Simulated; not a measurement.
# La2C2N4F2, a composed functional: a self-consistent calculation at fixed positions

Program: an electronic-structure code (development build), plane waves with its own PAW datasets. The cell is a known structure type with other elements put in, at an estimated volume. It was generated, and needn't be a real material.

## Input

Lengths are in Å, energies in eV and positions fractional. Keys for the starting density, mixing and convergence are left out.

```yaml
crystal:
  lattice:
    - [4.999031, 0.0, 0.0]
    - [0.0, 3.779941, 0.0]
    - [-1.319748, 0.0, 6.951321]
  atoms:
    - { symbol: La, position: [0.82426, 0.25, 0.26333] }
    - { symbol: La, position: [0.17574, 0.75, 0.73667] }
    - { symbol: C, position: [0.6521, 0.25, 0.6412] }
    - { symbol: C, position: [0.3479, 0.75, 0.3588] }
    - { symbol: "N", position: [0.5671, 0.75, 0.3405] }
    - { symbol: "N", position: [0.4329, 0.25, 0.6595] }
    - { symbol: F, position: [0.74424, 0.75, 0.95653] }
    - { symbol: F, position: [0.25576, 0.25, 0.04347] }
    - { symbol: "N", position: [0.1213, 0.75, 0.3814] }
    - { symbol: "N", position: [0.8787, 0.25, 0.6186] }
kpoints:
  mp_grid: { grid: [4, 5, 3], shift: [0.5, 0.5, 0.5] }
magnetization:
  spin_polarized: false
scf:
  occupations: { method: fermi_dirac, width: 0.061 }
  lower_state_search: "off"
hamiltonian:
  pseudopotentials: { kind: paw }
  xc: { exchange: r2scan, correlation: pbe }
basis:
  ecutwfc: 500
```

## Result

- Free energy: -16200.8616 eV per cell, -1620.0862 eV per atom (its zero depends on the PAW datasets)
- Energy extrapolated to zero smearing: -16200.8616 eV per cell
- Valence electrons: 64
- k-points at the start of the run: 18
- Spin: not polarised

Electrons near each atom are the smooth valence density's integral over a sphere (radii in Å: La 1.40, C 1.06, N 1.02, F 0.96). The spheres may overlap, only waves up to 11 Å⁻¹ are summed, and the values aren't ionic charges.

| Atom | Electrons |
|---|---|
| La 1 | 8.19 |
| La 2 | 8.19 |
| C 3 | 5.87 |
| C 4 | 5.87 |
| N 5 | 5.69 |
| N 6 | 5.69 |
| F 7 | 6.70 |
| F 8 | 6.70 |
| N 9 | 5.64 |
| N 10 | 5.64 |

Long-wave Fourier components of the smooth valence density, as its integral over the cell times exp(-iG·r), in electrons:

| h k l | d, Å | Re | Im |
|---|---|---|---|
| 0 0 1 | 6.951 | -4.84 | 0.00 |
| 1 0 0 | 4.911 | 0.74 | 0.00 |
| 1 0 -1 | 4.418 | -2.68 | 0.00 |
| 1 0 1 | 3.699 | 2.75 | 0.00 |
| 0 0 2 | 3.476 | -3.23 | 0.00 |
| 0 1 1 | 3.321 | 2.85 | 0.00 |
| 0 1 -1 | 3.321 | -2.85 | 0.00 |
| 1 0 -2 | 3.125 | 1.05 | 0.00 |
| 1 1 0 | 2.995 | 1.47 | 0.00 |
| 1 -1 0 | 2.995 | -1.47 | 0.00 |
| 1 1 -1 | 2.872 | -8.12 | 0.00 |
| 1 -1 -1 | 2.872 | 8.12 | 0.00 |
| 1 1 1 | 2.644 | -20.3 | 0.00 |
| 1 -1 1 | 2.644 | 20.3 | 0.00 |

This state isn't known to be the ground state.
